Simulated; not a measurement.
# H2Pb4, PBE: a self-consistent calculation at fixed positions

Program: an electronic-structure code (development build), plane waves with its own PAW datasets. The cell is a known structure type with other elements put in, at an estimated volume. It was generated, and needn't be a real material.

## Input

Lengths are in Å, energies in eV and positions fractional. Keys for the starting density, mixing and convergence are left out.

```yaml
crystal:
  lattice:
    - [0.0, 5.551708, 0.0]
    - [6.846781, -2.775854, 0.0]
    - [2.964524, 0.0, -6.328576]
  atoms:
    - { symbol: H, position: [0.818, 0.636, 0.631] }
    - { symbol: H, position: [0.182, 0.364, 0.369] }
    - { symbol: Pb, position: [0.145, 0.29, 0.895] }
    - { symbol: Pb, position: [0.855, 0.71, 0.105] }
    - { symbol: Pb, position: [0.524, 0.048, 0.743] }
    - { symbol: Pb, position: [0.476, 0.952, 0.257] }
kpoints:
  mp_grid: { grid: [4, 3, 3], shift: [0.0, 0.5, 0.0] }
magnetization:
  spin_polarized: false
scf:
  occupations: { method: gaussian, width: 0.0819 }
  lower_state_search: "off"
hamiltonian:
  pseudopotentials: { kind: paw }
  xc: pbe
basis:
  ecutwfc: 420
```

## Result

- Free energy: -47651.5925 eV per cell, -7941.9321 eV per atom (its zero depends on the PAW datasets)
- Energy extrapolated to zero smearing: -47651.5911 eV per cell
- Valence electrons: 58
- k-points at the start of the run: 19
- Spin: not polarised

Electrons near each atom are the smooth valence density's integral over a sphere (radii in Å: H 0.66, Pb 1.40). The spheres may overlap, only waves up to 11 Å⁻¹ are summed, and the values aren't ionic charges.

| Atom | Electrons |
|---|---|
| H 1 | 0.48 |
| H 2 | 0.48 |
| Pb 3 | 11.80 |
| Pb 4 | 11.80 |
| Pb 5 | 11.84 |
| Pb 6 | 11.84 |

Long-wave Fourier components of the smooth valence density, as its integral over the cell times exp(-iG·r), in electrons:

| h k l | d, Å | Re | Im |
|---|---|---|---|
| 0 0 1 | 6.329 | 16.2 | 0.00 |
| 0 1 0 | 6.200 | 15.3 | 0.00 |
| 0 1 1 | 5.836 | 14.8 | 0.00 |
| 1 0 0 | 5.067 | -7.34 | 0.00 |
| 1 -1 0 | 5.067 | -7.33 | 0.00 |
| 1 0 1 | 4.339 | 15.3 | 0.00 |
| 1 -1 -1 | 4.339 | 15.3 | 0.00 |
| 0 1 -1 | 3.711 | -18.5 | 0.00 |
| 1 0 -1 | 3.658 | 4.07 | 0.00 |
| 1 -1 1 | 3.658 | 4.06 | 0.00 |
| 0 1 2 | 3.478 | -0.16 | 0.00 |
| 1 1 1 | 3.461 | -13.5 | 0.00 |
| 1 -2 -1 | 3.461 | -13.5 | 0.00 |
| 0 2 1 | 3.414 | -6.28 | 0.00 |

This state isn't known to be the ground state.
